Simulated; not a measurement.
# CaSn3, a composed functional: a self-consistent calculation at fixed positions

Program: an electronic-structure code (development build), plane waves with its own PAW datasets. The cell is strained, with displaced atoms. It was generated, and needn't be a real material.

## Input

Lengths are in Å, energies in eV and positions fractional. Keys for the starting density, mixing and convergence are left out.

```yaml
crystal:
  lattice:
    - [4.81541, 0.057342, -0.106871]
    - [0.057342, 4.738138, -0.028576]
    - [-0.106871, -0.028576, 4.976293]
  atoms:
    - { symbol: Ca, position: [0.103263, 0.939954, 0.01166] }
    - { symbol: Sn, position: [0.978444, 0.526076, 0.486728] }
    - { symbol: Sn, position: [0.417069, 0.96478, 0.428567] }
    - { symbol: Sn, position: [0.548781, 0.48648, 0.010404] }
kpoints:
  mp_grid: { grid: [2, 2, 2], shift: [0, 0, 0] }
magnetization:
  spin_polarized: false
scf:
  occupations: { method: fermi_dirac, width: 0.0221 }
hamiltonian:
  pseudopotentials: { kind: paw }
  xc:
    exchange: pbe
    correlation: pbe
    exx: { coeff: 0.441, omega: 0.164 }
basis:
  ecutwfc: 420
```

## Result

The hybrid ran on the mesh above. Its free energy and density were then corrected to a 4×4×4 mesh, by adding the change that a PBE run showed between the two meshes.

- Free energy: -19912.4105 eV per cell, -4978.1026 eV per atom (its zero depends on the PAW datasets)
- Valence electrons: 52
- k-points at the start of the run: 8
- Spin: not polarised

Electrons near each atom are the smooth valence density's integral over a sphere (radii in Å: Ca 1.40, Sn 1.40). The spheres may overlap, only waves up to 11 Å⁻¹ are summed, and the values aren't ionic charges.

| Atom | Electrons |
|---|---|
| Ca 1 | 8.56 |
| Sn 2 | 12.15 |
| Sn 3 | 12.27 |
| Sn 4 | 12.14 |

Long-wave Fourier components of the smooth valence density, as its integral over the cell times exp(-iG·r), in electrons:

| h k l | d, Å | Re | Im |
|---|---|---|---|
| 0 0 1 | 4.973 | -2.43 | -7.10 |
| 1 0 0 | 4.811 | -3.16 | -5.28 |
| 0 1 0 | 4.737 | -4.04 | 6.04 |
| 1 0 -1 | 3.535 | -3.70 | -1.05 |
| 0 1 -1 | 3.449 | -3.49 | 1.26 |
| 1 1 0 | 3.416 | -0.99 | -9.53 |
| 0 1 1 | 3.411 | -1.29 | -4.66 |
| 1 0 1 | 3.385 | -7.63 | 4.63 |
| 1 -1 0 | 3.336 | -5.75 | -13.8 |
| 1 1 -1 | 2.868 | 28.2 | -0.85 |
| 1 -1 -1 | 2.800 | 25.3 | -6.24 |
| 1 1 1 | 2.766 | 22.2 | 3.50 |
| 1 -1 1 | 2.742 | 21.3 | 0.03 |
| 0 0 2 | 2.486 | 22.1 | 4.82 |

This state isn't known to be the ground state.
